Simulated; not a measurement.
# TiOs3, r2SCANh: a self-consistent calculation at fixed positions

Program: an electronic-structure code (development build), plane waves with its own PAW datasets. The cell is a known structure type with other elements put in, then strained and with its atoms displaced. It was generated, and needn't be a real material.

## Input

Lengths are in Å, energies in eV and positions fractional. Keys for the starting density, mixing and convergence are left out.

```yaml
crystal:
  lattice:
    - [3.815492, -0.000497, 0.024146]
    - [-0.000497, 3.810952, 0.002996]
    - [0.024146, 0.002996, 3.827441]
  atoms:
    - { symbol: Ti, position: [0.999308, 0.995844, 0.010262] }
    - { symbol: Os, position: [0.993222, 0.482666, 0.495303] }
    - { symbol: Os, position: [0.501104, 0.00269, 0.494969] }
    - { symbol: Os, position: [0.506255, 0.503169, 0.992006] }
kpoints:
  mp_grid: { grid: [3, 3, 3], shift: [0, 0, 0] }
magnetization:
  spin_polarized: false
scf:
  occupations: { method: fermi_dirac, width: 0.0692 }
hamiltonian:
  pseudopotentials: { kind: paw }
  xc: r2scanh
basis:
  ecutwfc: 500
```

## Result

The hybrid ran on the mesh above. Its free energy and density were then corrected to a 5×5×5 mesh, by adding the change that an r2SCAN run showed between the two meshes.

- Free energy: -36692.2170 eV per cell, -9173.0542 eV per atom (its zero depends on the PAW datasets)
- Valence electrons: 60
- k-points at the start of the run: 14
- Spin: not polarised

Electrons near each atom are the smooth valence density's integral over a sphere (radii in Å: Ti 1.40, Os 1.40). The spheres may overlap, only waves up to 11 Å⁻¹ are summed, and the values aren't ionic charges.

| Atom | Electrons |
|---|---|
| Ti 1 | 11.45 |
| Os 2 | 15.22 |
| Os 3 | 15.22 |
| Os 4 | 15.21 |

Long-wave Fourier components of the smooth valence density, as its integral over the cell times exp(-iG·r), in electrons:

| h k l | d, Å | Re | Im |
|---|---|---|---|
| 0 0 1 | 3.827 | -2.51 | -0.69 |
| 1 0 0 | 3.815 | -2.50 | 1.04 |
| 0 1 0 | 3.811 | -2.42 | -0.95 |
| 1 0 1 | 2.719 | -1.49 | -0.90 |
| 0 1 1 | 2.703 | -1.55 | 0.50 |
| 0 1 -1 | 2.698 | -1.48 | 2.24 |
| 1 -1 0 | 2.697 | -1.46 | 0.15 |
| 1 1 0 | 2.696 | -1.39 | -1.32 |
| 1 0 -1 | 2.685 | -1.44 | 0.77 |
| 1 1 1 | 2.215 | 23.5 | 0.90 |
| 1 -1 1 | 2.213 | 23.5 | -0.25 |
| 1 -1 -1 | 2.196 | 23.2 | -0.89 |
| 1 1 -1 | 2.194 | 23.1 | 0.25 |
| 0 0 2 | 1.914 | 18.3 | 0.47 |

This state isn't known to be the ground state.
